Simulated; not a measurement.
# SeLu, a composed functional: a self-consistent calculation at fixed positions

Program: an electronic-structure code (development build), plane waves with its own PAW datasets. The cell is a known structure type with other elements put in, then strained and with its atoms displaced. It was generated, and needn't be a real material.

## Input

Lengths are in Å, energies in eV and positions fractional. Keys for the starting density, mixing and convergence are left out.

```yaml
crystal:
  lattice:
    - [-0.014544, 2.818673, 2.835304]
    - [2.808131, -0.00993, 2.83069]
    - [2.784012, 2.789939, 0.01419]
  atoms:
    - { symbol: Se, position: [0.47805, 0.520484, 0.50301] }
    - { symbol: Lu, position: [0.975088, 0.000381, 0.009007] }
kpoints:
  mp_grid: { grid: [6, 6, 6], shift: [0.5, 0.5, 0.5] }
magnetization:
  spin_polarized: false
scf:
  occupations: { method: gaussian, width: 0.1202 }
  lower_state_search: "off"
hamiltonian:
  pseudopotentials: { kind: paw }
  xc: { exchange: r2scan, correlation: pbe }
basis:
  ecutwfc: 500
```

## Result

- Free energy: -20222.8011 eV per cell, -10111.4006 eV per atom (its zero depends on the PAW datasets)
- Energy extrapolated to zero smearing: -20222.7981 eV per cell
- Valence electrons: 41
- k-points at the start of the run: 108
- Spin: not polarised

Electrons near each atom are the smooth valence density's integral over a sphere (radii in Å: Se 1.40, Lu 1.40). The spheres may overlap, only waves up to 11 Å⁻¹ are summed, and the values aren't ionic charges.

| Atom | Electrons |
|---|---|
| Se 1 | 15.30 |
| Lu 2 | 22.89 |

Long-wave Fourier components of the smooth valence density, as its integral over the cell times exp(-iG·r), in electrons:

| h k l | d, Å | Re | Im |
|---|---|---|---|
| 1 0 0 | 3.266 | 6.37 | 1.22 |
| 0 1 0 | 3.259 | 6.57 | 1.45 |
| 1 1 1 | 3.244 | 6.36 | 1.87 |
| 0 0 1 | 3.222 | 6.41 | -0.80 |
| 1 1 0 | 2.826 | 26.8 | 2.65 |
| 1 0 1 | 2.809 | 26.8 | 2.88 |
| 0 1 1 | 2.803 | 26.7 | -2.50 |
| 2 1 1 | 1.999 | 19.8 | 4.14 |
| 1 -1 0 | 1.998 | 19.9 | 4.03 |
| 1 2 1 | 1.994 | 20.1 | 0.11 |
| 1 0 -1 | 1.987 | 19.8 | 3.84 |
| 0 1 -1 | 1.986 | 20.1 | -0.17 |
| 1 1 2 | 1.971 | 20.0 | 0.28 |
| 2 1 0 | 1.706 | 3.53 | 2.23 |

This state isn't known to be the ground state.
